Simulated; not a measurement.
# Cs2NaAlF6, r2SCAN with spin-orbit coupling: a self-consistent calculation at fixed positions

Program: an electronic-structure code (development build), plane waves with its own PAW datasets. The cell is a known structure type with other elements put in, at an estimated volume. It was generated, and needn't be a real material.

## Input

Lengths are in Å, energies in eV and positions fractional. Keys for the starting density, mixing and convergence are left out.

```yaml
crystal:
  lattice:
    - [0.0, 4.147141, 4.147141]
    - [4.147141, 0.0, 4.147141]
    - [4.147141, 4.147141, 0.0]
  atoms:
    - { symbol: Cs, position: [0.25, 0.25, 0.25] }
    - { symbol: Cs, position: [0.75, 0.75, 0.75] }
    - { symbol: Na, position: [0.5, 0.5, 0.5] }
    - { symbol: Al, position: [0.0, 0.0, 0.0] }
    - { symbol: F, position: [0.7775, 0.2225, 0.2225] }
    - { symbol: F, position: [0.2225, 0.7775, 0.2225] }
    - { symbol: F, position: [0.2225, 0.7775, 0.7775] }
    - { symbol: F, position: [0.7775, 0.2225, 0.7775] }
    - { symbol: F, position: [0.2225, 0.2225, 0.7775] }
    - { symbol: F, position: [0.7775, 0.7775, 0.2225] }
kpoints:
  mp_grid: { grid: [4, 4, 4], shift: [0.0, 0.0, 0.0] }
magnetization:
  noncollinear: true
  spin_orbit: true
scf:
  occupations: { method: methfessel_paxton, width: 0.2978 }
hamiltonian:
  pseudopotentials: { kind: paw_fr }
  xc: r2scan
basis:
  ecutwfc: 500
```

## Result

- Free energy: -18249.7743 eV per cell, -1824.9774 eV per atom (its zero depends on the PAW datasets)
- Energy extrapolated to zero smearing: -18249.7743 eV per cell
- Valence electrons: 72
- k-points at the start of the run: 8
- Spin: spinor wavefunctions, with every site's spin moment under 0.01 μB

Electrons near each atom are the smooth valence density's integral over a sphere (radii in Å: Cs 1.40, Na 1.40, Al 1.40, F 0.96). The spheres may overlap, only waves up to 11 Å⁻¹ are summed, and the values aren't ionic charges.

| Atom | Electrons |
|---|---|
| Cs 1 | 6.76 |
| Cs 2 | 6.76 |
| Na 3 | 8.40 |
| Al 4 | 4.15 |
| F 5 | 6.80 |
| F 6 | 6.80 |
| F 7 | 6.80 |
| F 8 | 6.80 |
| F 9 | 6.80 |
| F 10 | 6.80 |

Long-wave Fourier components of the smooth valence density, as its integral over the cell times exp(-iG·r), in electrons:

| h k l | d, Å | Re | Im |
|---|---|---|---|
| 0 0 1 | 4.789 | 0.31 | 0.00 |
| 0 1 0 | 4.789 | 0.31 | 0.00 |
| 1 0 0 | 4.789 | 0.31 | 0.00 |
| 1 1 1 | 4.789 | 0.31 | 0.00 |
| 0 1 1 | 4.147 | 11.9 | 0.00 |
| 1 0 1 | 4.147 | 11.9 | 0.00 |
| 1 1 0 | 4.147 | 11.9 | 0.00 |
| 0 1 -1 | 2.933 | 2.99 | 0.00 |
| 1 0 -1 | 2.933 | 2.99 | 0.00 |
| 1 1 2 | 2.933 | 2.99 | 0.00 |
| 1 2 1 | 2.933 | 2.99 | 0.00 |
| 1 -1 0 | 2.933 | 2.99 | 0.00 |
| 2 1 1 | 2.933 | 2.99 | 0.00 |
| 0 1 2 | 2.501 | -7.53 | 0.00 |

This state isn't known to be the ground state.
